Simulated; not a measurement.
# Hf4Ga4, RPBE: a self-consistent calculation at fixed positions

Program: an electronic-structure code (development build), plane waves with its own PAW datasets. The cell is a slab in vacuum. It was generated, and needn't be a real material.

## Input

Lengths are in Å, energies in eV and positions fractional. Keys for the starting density, mixing and convergence are left out.

```yaml
crystal:
  lattice:
    - [3.69347, 0.0, 0.0]
    - [-1.972485, 3.024077, 0.0]
    - [0.0, 0.0, 26.86682054]
  atoms:
    - { symbol: Hf, position: [0.781953, 0.255612, 0.36240085] }
    - { symbol: Hf, position: [0.390625, 0.555625, 0.47446964] }
    - { symbol: Hf, position: [0.077323, 0.905664, 0.57730623] }
    - { symbol: Hf, position: [0.736316, 0.221151, 0.68362464] }
    - { symbol: Ga, position: [0.399303, 0.550022, 0.31637536] }
    - { symbol: Ga, position: [0.062372, 0.936908, 0.41772508] }
    - { symbol: Ga, position: [0.69251, 0.187092, 0.53061547] }
    - { symbol: Ga, position: [0.312876, 0.47346, 0.63046169] }
kpoints:
  mp_grid: { grid: [6, 6, 1], shift: [0.5, 0.5, 0.0] }
magnetization:
  spin_polarized: false
scf:
  occupations: { method: fermi_dirac, width: 0.0408 }
  lower_state_search: "off"
hamiltonian:
  pseudopotentials: { kind: paw }
  xc: rpbe
efield:
  axis: 3
  dipole_correction: true
basis:
  ecutwfc: 420
```

## Result

- Free energy: -78081.8965 eV per cell, -9760.2371 eV per atom (its zero depends on the PAW datasets)
- Energy extrapolated to zero smearing: -78081.8741 eV per cell
- Valence electrons: 156
- k-points at the start of the run: 18
- Spin: not polarised

Electrons near each atom are the smooth valence density's integral over a sphere (radii in Å: Hf 1.40, Ga 1.40). The spheres may overlap, only waves up to 11 Å⁻¹ are summed, and the values aren't ionic charges.

| Atom | Electrons |
|---|---|
| Hf 1 | 24.52 |
| Hf 2 | 24.32 |
| Hf 3 | 24.58 |
| Hf 4 | 24.00 |
| Ga 5 | 12.39 |
| Ga 6 | 12.81 |
| Ga 7 | 13.07 |
| Ga 8 | 13.09 |

Long-wave Fourier components of the smooth valence density, as its integral over the cell times exp(-iG·r), in electrons:

| h k l | d, Å | Re | Im |
|---|---|---|---|
| 0 0 1 | 26.867 | -114 | 5.61 |
| 0 0 2 | 13.433 | 26.3 | -3.81 |
| 0 0 3 | 8.956 | 30.5 | -1.36 |
| 0 0 4 | 6.717 | -24.7 | 0.20 |
| 0 0 5 | 5.373 | -9.70 | 7.85 |
| 0 0 6 | 4.478 | 22.8 | -11.3 |
| 0 0 7 | 3.838 | -4.32 | 0.49 |
| 0 0 8 | 3.358 | -16.8 | 19.3 |
| 1 -1 0 | 3.210 | -10.3 | 13.5 |
| 1 -1 1 | 3.187 | 8.37 | -13.5 |
| 1 -1 -1 | 3.187 | -8.35 | -0.40 |
| 1 -1 2 | 3.122 | 7.32 | -4.75 |
| 1 -1 -2 | 3.122 | 30.1 | -4.30 |
| 1 0 0 | 3.094 | -1.56 | 6.42 |

This state isn't known to be the ground state.
